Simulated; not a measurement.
# O6Ti2Hg2, revPBE: a self-consistent calculation at fixed positions

Program: an electronic-structure code (development build), plane waves with its own PAW datasets. The cell is strained, with displaced atoms. It was generated, and needn't be a real material.

## Input

Lengths are in Å, energies in eV and positions fractional. Keys for the starting density, mixing and convergence are left out.

```yaml
crystal:
  lattice:
    - [2.701874, 4.635016, 0.007535]
    - [-2.68582, 4.625747, -0.023837]
    - [-2.664719, 1.530887, 4.529254]
  atoms:
    - { symbol: O, position: [0.658255, 0.08376, 0.746553] }
    - { symbol: O, position: [0.271493, 0.908866, 0.763062] }
    - { symbol: O, position: [0.853173, 0.507125, 0.74636] }
    - { symbol: O, position: [0.778838, 0.031048, 0.274992] }
    - { symbol: O, position: [0.339758, 0.900227, 0.248271] }
    - { symbol: O, position: [0.130131, 0.528006, 0.221192] }
    - { symbol: Ti, position: [0.983942, 0.017091, 0.00963] }
    - { symbol: Ti, position: [0.512446, 0.983803, 0.495893] }
    - { symbol: Hg, position: [0.278275, 0.489441, 0.763867] }
    - { symbol: Hg, position: [0.713876, 0.528963, 0.22877] }
kpoints:
  mp_grid: { grid: [4, 5, 4], shift: [0.0, 0.0, 0.5] }
magnetization:
  spin_polarized: false
scf:
  occupations: { method: fermi_dirac }
  lower_state_search: "off"
hamiltonian:
  pseudopotentials: { kind: paw }
  xc: revpbe
total_charge: -2
basis:
  ecutwfc: 420
```

## Result

- Free energy: -36038.9843 eV per cell, -3603.8984 eV per atom (its zero depends on the PAW datasets)
- Energy extrapolated to zero smearing: -36038.8875 eV per cell
- Valence electrons: 102
- k-points at the start of the run: 40
- Spin: not polarised

Electrons near each atom are the smooth valence density's integral over a sphere (radii in Å: O 0.95, Ti 1.40, Hg 1.40). The spheres may overlap, only waves up to 11 Å⁻¹ are summed, and the values aren't ionic charges.

| Atom | Electrons |
|---|---|
| O 1 | 5.77 |
| O 2 | 5.75 |
| O 3 | 5.78 |
| O 4 | 5.83 |
| O 5 | 5.83 |
| O 6 | 5.73 |
| Ti 7 | 12.21 |
| Ti 8 | 12.08 |
| Hg 9 | 18.80 |
| Hg 10 | 18.83 |

Long-wave Fourier components of the smooth valence density, as its integral over the cell times exp(-iG·r), in electrons:

| h k l | d, Å | Re | Im |
|---|---|---|---|
| 0 0 1 | 4.547 | 3.88 | -0.57 |
| 1 0 0 | 4.424 | -4.99 | 1.75 |
| 1 1 0 | 4.389 | 0.45 | 0.14 |
| 0 1 1 | 4.385 | 1.61 | -2.55 |
| 0 1 0 | 3.863 | -4.69 | 4.96 |
| 1 0 -1 | 3.835 | -5.84 | 0.37 |
| 1 1 1 | 3.825 | -5.29 | -1.06 |
| 1 0 1 | 2.764 | 30.7 | -2.50 |
| 1 1 -1 | 2.751 | 30.1 | -0.60 |
| 0 1 2 | 2.735 | 29.8 | -0.22 |
| 1 -1 -1 | 2.694 | 24.7 | 2.82 |
| 2 1 0 | 2.682 | 22.4 | 0.57 |
| 1 2 1 | 2.674 | 27.6 | -1.50 |
| 0 1 -1 | 2.365 | -7.30 | 0.53 |

This state isn't known to be the ground state.
